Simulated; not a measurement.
# Si2Al2Tm, LDA: a self-consistent calculation at fixed positions

Program: an electronic-structure code (development build), plane waves with its own PAW datasets. The cell is a known structure type with other elements put in, then strained and with its atoms displaced. It was generated, and needn't be a real material.

## Input

Lengths are in Å, energies in eV and positions fractional. Keys for the starting density, mixing and convergence are left out.

```yaml
crystal:
  lattice:
    - [2.092372, 3.559475, -0.011247]
    - [-2.099945, 3.563847, 0.000426]
    - [-0.018682, -0.009999, 6.661445]
  atoms:
    - { symbol: Si, position: [0.326012, 0.338675, 0.270748] }
    - { symbol: Si, position: [0.703978, 0.631266, 0.728951] }
    - { symbol: Al, position: [0.291316, 0.35259, 0.668076] }
    - { symbol: Al, position: [0.665551, 0.657948, 0.346807] }
    - { symbol: Tm, position: [0.994056, 0.010528, 0.991483] }
kpoints:
  mp_grid: { grid: [5, 5, 3], shift: [0.0, 0.0, 0.5] }
magnetization:
  spin_polarized: false
scf:
  occupations: { method: fermi_dirac }
  lower_state_search: "off"
hamiltonian:
  pseudopotentials: { kind: paw }
  xc: lda
basis:
  ecutwfc: 420
```

## Result

- Free energy: -14926.5566 eV per cell, -2985.3113 eV per atom (its zero depends on the PAW datasets)
- Energy extrapolated to zero smearing: -14926.3593 eV per cell
- Valence electrons: 37
- k-points at the start of the run: 38
- Spin: not polarised

Electrons near each atom are the smooth valence density's integral over a sphere (radii in Å: Si 1.40, Al 1.40, Tm 1.40). The spheres may overlap, only waves up to 11 Å⁻¹ are summed, and the values aren't ionic charges.

| Atom | Electrons |
|---|---|
| Si 1 | 3.51 |
| Si 2 | 3.63 |
| Al 3 | 2.34 |
| Al 4 | 2.24 |
| Tm 5 | 20.94 |

Long-wave Fourier components of the smooth valence density, as its integral over the cell times exp(-iG·r), in electrons:

| h k l | d, Å | Re | Im |
|---|---|---|---|
| 0 0 1 | 6.661 | 17.7 | 1.23 |
| 0 1 0 | 3.616 | 14.1 | -1.33 |
| 1 0 0 | 3.610 | 15.4 | 0.70 |
| 1 1 0 | 3.562 | 14.5 | -0.60 |
| 0 0 2 | 3.331 | 13.1 | 1.86 |
| 0 1 1 | 3.183 | 15.7 | -0.51 |
| 1 0 -1 | 3.182 | 18.1 | -0.71 |
| 0 1 -1 | 3.174 | 17.9 | -1.73 |
| 1 0 1 | 3.165 | 15.1 | 1.83 |
| 1 1 -1 | 3.145 | 15.3 | -1.13 |
| 1 1 1 | 3.137 | 18.0 | 0.35 |
| 1 0 -2 | 2.456 | 14.1 | -0.90 |
| 0 1 2 | 2.454 | 14.6 | 0.68 |
| 0 1 -2 | 2.446 | 14.2 | -2.33 |

This state isn't known to be the ground state.
